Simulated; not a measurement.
# WH2, r2SCAN: a self-consistent calculation at fixed positions

Program: an electronic-structure code (development build), plane waves with its own PAW datasets. The system is an isolated atom, molecule or cluster in a periodic box.

## Input

Lengths are in Å, energies in eV and positions fractional. Keys for the starting density, mixing and convergence are left out.

```yaml
crystal:
  lattice:
    - [13.641674, 0.0, 0.0]
    - [0.0, 12.640411, 0.0]
    - [0.0, 0.0, 13.170012]
  atoms:
    - { symbol: W, position: [0.443831065, 0.494362197, 0.441477622], spin: 1 }
    - { symbol: H, position: [0.586909261, 0.445812179, 0.427884897] }
    - { symbol: H, position: [0.413090739, 0.554187821, 0.572115103] }
kpoints:
  mp_grid: { grid: [1, 1, 1], shift: [0.0, 0.0, 0.0] }
magnetization:
  spin_polarized: true
scf:
  occupations: { method: fermi_dirac }
hamiltonian:
  pseudopotentials: { kind: paw }
  xc: r2scan
basis:
  ecutwfc: 500
```

## Result

- Free energy: -10421.5778 eV per cell, -3473.8593 eV per atom (its zero depends on the PAW datasets)
- Energy extrapolated to zero smearing: -10421.5778 eV per cell
- Valence electrons: 16
- k-points at the start of the run: 1
- Spin: collinear
- Total spin moment of the cell: about 4.0 μB

Electrons near each atom are the smooth valence density's integral over a sphere (radii in Å: W 1.40, H 0.66). The spheres may overlap, only waves up to 11 Å⁻¹ are summed, and the values aren't ionic charges. The spin moments are the program's own, from other spheres that don't overlap.

| Atom | Electrons | Spin moment, μB |
|---|---|---|
| W 1 | 11.98 | 1.47 |
| H 2 | 0.57 | -0.10 |
| H 3 | 0.61 | -0.07 |

Long-wave Fourier components of the smooth valence density, as its integral over the cell times exp(-iG·r), in electrons:

| h k l | d, Å | Re | Im |
|---|---|---|---|
| 1 0 0 | 13.642 | -14.3 | -4.52 |
| 0 0 1 | 13.170 | -14.3 | -4.70 |
| 0 1 0 | 12.640 | -15.2 | -0.46 |
| 1 0 1 | 9.475 | 11.8 | 8.34 |
| 1 0 -1 | 9.475 | 13.9 | -0.19 |
| 1 1 0 | 9.272 | 13.9 | 4.75 |
| 1 -1 0 | 9.272 | 13.4 | 3.93 |
| 0 1 1 | 9.120 | 13.2 | 4.93 |
| 0 1 -1 | 9.120 | 14.1 | -4.08 |
| 1 1 1 | 7.582 | -11.0 | -8.33 |
| 1 1 -1 | 7.582 | -13.9 | -0.25 |
| 1 -1 1 | 7.582 | -11.5 | -7.68 |
| 1 -1 -1 | 7.582 | -12.7 | 0.62 |
| 2 0 0 | 6.821 | 10.1 | 7.69 |

This state isn't known to be the ground state.
